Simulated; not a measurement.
# Ba2O6NaOs, a composed functional: a self-consistent calculation at fixed positions

Program: an electronic-structure code (development build), plane waves with its own PAW datasets. The cell is strained, with displaced atoms. It was generated, and needn't be a real material.

## Input

Lengths are in Å, energies in eV and positions fractional. Keys for the starting density, mixing and convergence are left out.

```yaml
crystal:
  lattice:
    - [0.086873, 4.240745, 4.282514]
    - [4.14903, 0.138811, 4.230575]
    - [4.174564, 4.214341, 0.113277]
  atoms:
    - { symbol: Ba, position: [0.243666, 0.245362, 0.245154] }
    - { symbol: Ba, position: [0.772237, 0.759896, 0.724841] }
    - { symbol: O, position: [0.78386, 0.2005, 0.22831] }
    - { symbol: O, position: [0.229644, 0.754717, 0.252237] }
    - { symbol: O, position: [0.219962, 0.772271, 0.778209] }
    - { symbol: O, position: [0.762299, 0.214132, 0.771174] }
    - { symbol: O, position: [0.178335, 0.219422, 0.800373] }
    - { symbol: O, position: [0.782071, 0.762172, 0.230612] }
    - { symbol: Na, position: [0.490554, 0.495001, 0.485984] }
    - { symbol: Os, position: [0.02159, 0.976658, 0.016388] }
kpoints:
  mp_grid: { grid: [4, 4, 4], shift: [0.0, 0.0, 0.0] }
magnetization:
  spin_polarized: false
scf:
  occupations: { method: tetrahedron }
  lower_state_search: "off"
hamiltonian:
  pseudopotentials: { kind: paw }
  xc: { exchange: { pbe: 0.26, rpw86: 0.74 }, correlation: lda }
basis:
  ecutwfc: 420
```

## Result

- Free energy: -28625.3255 eV per cell, -2862.5325 eV per atom (its zero depends on the PAW datasets)
- Valence electrons: 81
- k-points at the start of the run: 36
- Spin: not polarised

Electrons near each atom are the smooth valence density's integral over a sphere (radii in Å: Ba 1.40, O 0.95, Na 1.40, Os 1.40). The spheres may overlap, only waves up to 11 Å⁻¹ are summed, and the values aren't ionic charges.

| Atom | Electrons |
|---|---|
| Ba 1 | 7.36 |
| Ba 2 | 7.38 |
| O 3 | 5.83 |
| O 4 | 5.80 |
| O 5 | 5.77 |
| O 6 | 5.66 |
| O 7 | 5.92 |
| O 8 | 5.73 |
| Na 9 | 8.64 |
| Os 10 | 16.68 |

Long-wave Fourier components of the smooth valence density, as the integral over the cell of the density times exp(-iG·r), in electrons:

| h k l | d, Å | Re | Im |
|---|---|---|---|
| 1 1 1 | 4.932 | 8.61 | -1.98 |
| 1 0 0 | 4.795 | 12.1 | -1.50 |
| 0 0 1 | 4.758 | 8.21 | -2.28 |
| 0 1 0 | 4.718 | 9.98 | 1.93 |
| 1 1 0 | 4.197 | 19.8 | 1.92 |
| 1 0 1 | 4.155 | 18.0 | -1.62 |
| 0 1 1 | 4.117 | 19.1 | -0.25 |
| 2 1 1 | 3.012 | 14.4 | -2.48 |
| 1 1 2 | 2.964 | 13.0 | 0.72 |
| 1 2 1 | 2.960 | 14.2 | 0.93 |
| 1 0 -1 | 2.919 | 14.6 | -2.27 |
| 0 1 -1 | 2.896 | 13.1 | -0.83 |
| 1 -1 0 | 2.886 | 13.0 | -0.39 |
| 2 2 1 | 2.568 | -0.92 | -3.50 |

This state isn't known to be the ground state.
